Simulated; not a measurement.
# CrO3Pb, PBE +U: a self-consistent calculation at fixed positions

Program: an electronic-structure code (development build), plane waves with its own PAW datasets. The cell is a known structure type with other elements put in, at an estimated volume. It was generated, and needn't be a real material.

## Input

Lengths are in Å, energies in eV and positions fractional. Keys for the starting density, mixing and convergence are left out.

```yaml
crystal:
  lattice:
    - [3.8614676, 0.0, 0.0]
    - [0.0, 3.8614676, 0.0]
    - [0.0, 0.0, 3.8614676]
  atoms:
    - { symbol: Cr, position: [0.0, 0.0, 0.0], spin: 2.0 }
    - { symbol: O, position: [0.5, 0.0, 0.0] }
    - { symbol: O, position: [0.0, 0.5, 0.0] }
    - { symbol: O, position: [0.0, 0.0, 0.5] }
    - { symbol: Pb, position: [0.5, 0.5, 0.5] }
kpoints:
  mp_grid: { grid: [5, 5, 5], shift: [0.0, 0.0, 0.0] }
magnetization:
  spin_polarized: true
scf:
  occupations: { method: fermi_dirac }
hamiltonian:
  pseudopotentials: { kind: paw }
  xc: pbe
  hubbard:
    projectors: all-electron-ortho-atomic
    sites: [{ species: Cr, l: d, u_eff: 5.53 }]
basis:
  ecutwfc: 420
```

## Result

- Free energy: -16982.2782 eV per cell, -3396.4556 eV per atom (its zero depends on the PAW datasets)
- Energy extrapolated to zero smearing: -16982.2388 eV per cell
- Valence electrons: 46
- k-points at the start of the run: 10
- Spin: collinear
- Total spin moment of the cell: about 2.0 μB

Electrons near each atom are the smooth valence density's integral over a sphere (radii in Å: Cr 1.40, O 0.95, Pb 1.40). The spheres may overlap, only waves up to 11 Å⁻¹ are summed, and the values aren't ionic charges. The spin moments are the program's own, from other spheres that don't overlap.

| Atom | Electrons | Spin moment, μB |
|---|---|---|
| Cr 1 | 14.45 | 2.22 |
| O 2 | 5.69 | -0.20 |
| O 3 | 5.69 | -0.20 |
| O 4 | 5.69 | -0.20 |
| Pb 5 | 11.78 | -0.06 |

Eigenvalues of the Hubbard occupation matrices (spin up; spin down):

- Cr 1 3d: 0.34 0.34 0.93 0.93 0.93; 0.10 0.10 0.10 0.25 0.25

Long-wave Fourier components of the smooth valence density, as its integral over the cell times exp(-iG·r), in electrons:

| h k l | d, Å | Re | Im |
|---|---|---|---|
| 0 0 1 | 3.861 | 6.44 | 0.00 |
| 0 1 0 | 3.861 | 6.44 | 0.00 |
| 1 0 0 | 3.861 | 6.44 | 0.00 |
| 0 1 1 | 2.731 | 11.2 | 0.00 |
| 0 1 -1 | 2.731 | 11.2 | 0.00 |
| 1 0 1 | 2.731 | 11.2 | 0.00 |
| 1 0 -1 | 2.731 | 11.2 | 0.00 |
| 1 1 0 | 2.731 | 11.2 | 0.00 |
| 1 -1 0 | 2.731 | 11.2 | 0.00 |
| 1 1 1 | 2.229 | -8.22 | 0.00 |
| 1 1 -1 | 2.229 | -8.22 | 0.00 |
| 1 -1 1 | 2.229 | -8.22 | 0.00 |
| 1 -1 -1 | 2.229 | -8.22 | 0.00 |
| 0 0 2 | 1.931 | 19.0 | 0.00 |

This state isn't known to be the ground state.
